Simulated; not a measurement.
# Co2VGa, PBE: a self-consistent calculation at fixed positions

Program: an electronic-structure code (development build), plane waves with its own PAW datasets. The cell is strained, with displaced atoms. It was generated, and needn't be a real material.

## Input

Lengths are in Å, energies in eV and positions fractional. Keys for the starting density, mixing and convergence are left out.

```yaml
crystal:
  lattice:
    - [-0.009421, 2.921962, 2.922014]
    - [2.947557, -0.019024, 2.931617]
    - [2.888189, 2.872197, 0.040344]
  atoms:
    - { symbol: Co, position: [0.257258, 0.237397, 0.24758] }
    - { symbol: Co, position: [0.729841, 0.726054, 0.766291] }
    - { symbol: V, position: [0.481143, 0.473262, 0.457826] }
    - { symbol: Ga, position: [0.017519, 0.961484, 0.020678] }
kpoints:
  mp_grid: { grid: [5, 5, 5], shift: [0.0, 0.5, 0.5] }
magnetization:
  spin_polarized: false
scf:
  occupations: { method: fermi_dirac }
  lower_state_search: "off"
hamiltonian:
  pseudopotentials: { kind: paw }
  xc: pbe
basis:
  ecutwfc: 420
```

## Result

- Free energy: -16948.4735 eV per cell, -4237.1184 eV per atom (its zero depends on the PAW datasets)
- Energy extrapolated to zero smearing: -16948.3758 eV per cell
- Valence electrons: 60
- k-points at the start of the run: 63
- Spin: not polarised

Electrons near each atom are the smooth valence density's integral over a sphere (radii in Å: Co 1.39, V 1.40, Ga 1.40). The spheres may overlap, only waves up to 11 Å⁻¹ are summed, and the values aren't ionic charges.

| Atom | Electrons |
|---|---|
| Co 1 | 16.97 |
| Co 2 | 16.96 |
| V 3 | 12.51 |
| Ga 4 | 12.52 |

Long-wave Fourier components of the smooth valence density, as the integral over the cell of the density times exp(-iG·r), in electrons:

| h k l | d, Å | Re | Im |
|---|---|---|---|
| 0 1 0 | 3.396 | -0.47 | 0.70 |
| 1 0 0 | 3.381 | -1.67 | -2.24 |
| 1 1 1 | 3.367 | 3.68 | -4.54 |
| 0 0 1 | 3.305 | 2.47 | -3.66 |
| 0 1 1 | 2.922 | -8.54 | 2.70 |
| 1 1 0 | 2.906 | -7.71 | -0.33 |
| 1 0 1 | 2.906 | -8.64 | 1.02 |
| 1 -1 0 | 2.085 | 32.3 | -4.22 |
| 1 2 1 | 2.079 | 30.5 | 10.0 |
| 2 1 1 | 2.066 | 30.8 | 5.81 |
| 0 1 -1 | 2.044 | 31.4 | 5.05 |
| 1 0 -1 | 2.043 | 31.9 | 0.92 |
| 1 1 2 | 2.036 | 30.2 | 4.59 |
| 0 2 1 | 1.778 | 2.09 | -0.56 |

This state isn't known to be the ground state. Spin polarisation was switched off, and a magnetic state may lie much lower.
